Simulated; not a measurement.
# Mn2Br6Rb2, r2SCAN: a self-consistent calculation at fixed positions

Program: an electronic-structure code (development build), plane waves with its own PAW datasets. The cell is strained, with displaced atoms. It was generated, and needn't be a real material.

## Input

Lengths are in Å, energies in eV and positions fractional. Keys for the starting density, mixing and convergence are left out.

```yaml
crystal:
  lattice:
    - [3.765785, 6.495218, 0.07399]
    - [-3.661152, 6.434808, 0.008427]
    - [0.05507, 0.039968, 6.235083]
  atoms:
    - { symbol: Mn, position: [0.997803, 0.008275, 0.983397] }
    - { symbol: Mn, position: [0.009051, 0.987927, 0.503178] }
    - { symbol: Br, position: [0.147923, 0.179457, 0.226582] }
    - { symbol: Br, position: [0.836076, 0.334864, 0.757198] }
    - { symbol: Br, position: [0.652055, 0.161332, 0.237271] }
    - { symbol: Br, position: [0.845783, 0.828132, 0.750087] }
    - { symbol: Br, position: [0.160435, 0.679804, 0.230701] }
    - { symbol: Br, position: [0.327589, 0.836856, 0.746288] }
    - { symbol: Rb, position: [0.327996, 0.34289, 0.748028] }
    - { symbol: Rb, position: [0.685135, 0.656833, 0.255021] }
kpoints:
  mp_grid: { grid: [3, 3, 3], shift: [0.5, 0.0, 0.5] }
magnetization:
  spin_polarized: false
scf:
  occupations: { method: gaussian, width: 0.0252 }
  lower_state_search: "off"
hamiltonian:
  pseudopotentials: { kind: paw }
  xc: r2scan
basis:
  ecutwfc: 500
```

## Result

- Free energy: -31129.9407 eV per cell, -3112.9941 eV per atom (its zero depends on the PAW datasets)
- Energy extrapolated to zero smearing: -31129.9398 eV per cell
- Valence electrons: 90
- k-points at the start of the run: 14
- Spin: not polarised

Electrons near each atom are the smooth valence density's integral over a sphere (radii in Å: Mn 1.40, Br 1.40, Rb 1.40). The spheres may overlap, only waves up to 11 Å⁻¹ are summed, and the values aren't ionic charges.

| Atom | Electrons |
|---|---|
| Mn 1 | 14.17 |
| Mn 2 | 14.04 |
| Br 3 | 6.11 |
| Br 4 | 6.12 |
| Br 5 | 6.08 |
| Br 6 | 6.12 |
| Br 7 | 6.12 |
| Br 8 | 6.12 |
| Rb 9 | 7.43 |
| Rb 10 | 7.43 |

Long-wave Fourier components of the smooth valence density, as its integral over the cell times exp(-iG·r), in electrons:

| h k l | d, Å | Re | Im |
|---|---|---|---|
| 1 0 0 | 6.484 | 27.7 | -0.50 |
| 1 1 0 | 6.464 | 25.5 | 0.25 |
| 0 1 0 | 6.395 | 25.0 | 0.43 |
| 0 0 1 | 6.234 | 1.76 | 1.77 |
| 1 0 1 | 4.543 | 3.96 | 1.77 |
| 1 1 1 | 4.516 | -1.84 | 1.84 |
| 0 1 -1 | 4.484 | -1.74 | -3.75 |
| 1 1 -1 | 4.459 | 2.33 | -2.80 |
| 1 0 -1 | 4.446 | -2.47 | -1.13 |
| 0 1 1 | 4.444 | 2.12 | -1.06 |
| 2 1 0 | 3.753 | 25.6 | -3.00 |
| 1 -1 0 | 3.713 | 25.1 | -1.83 |
| 1 2 0 | 3.701 | 25.2 | 1.10 |
| 2 1 1 | 3.244 | -2.47 | 1.39 |

This state isn't known to be the ground state.
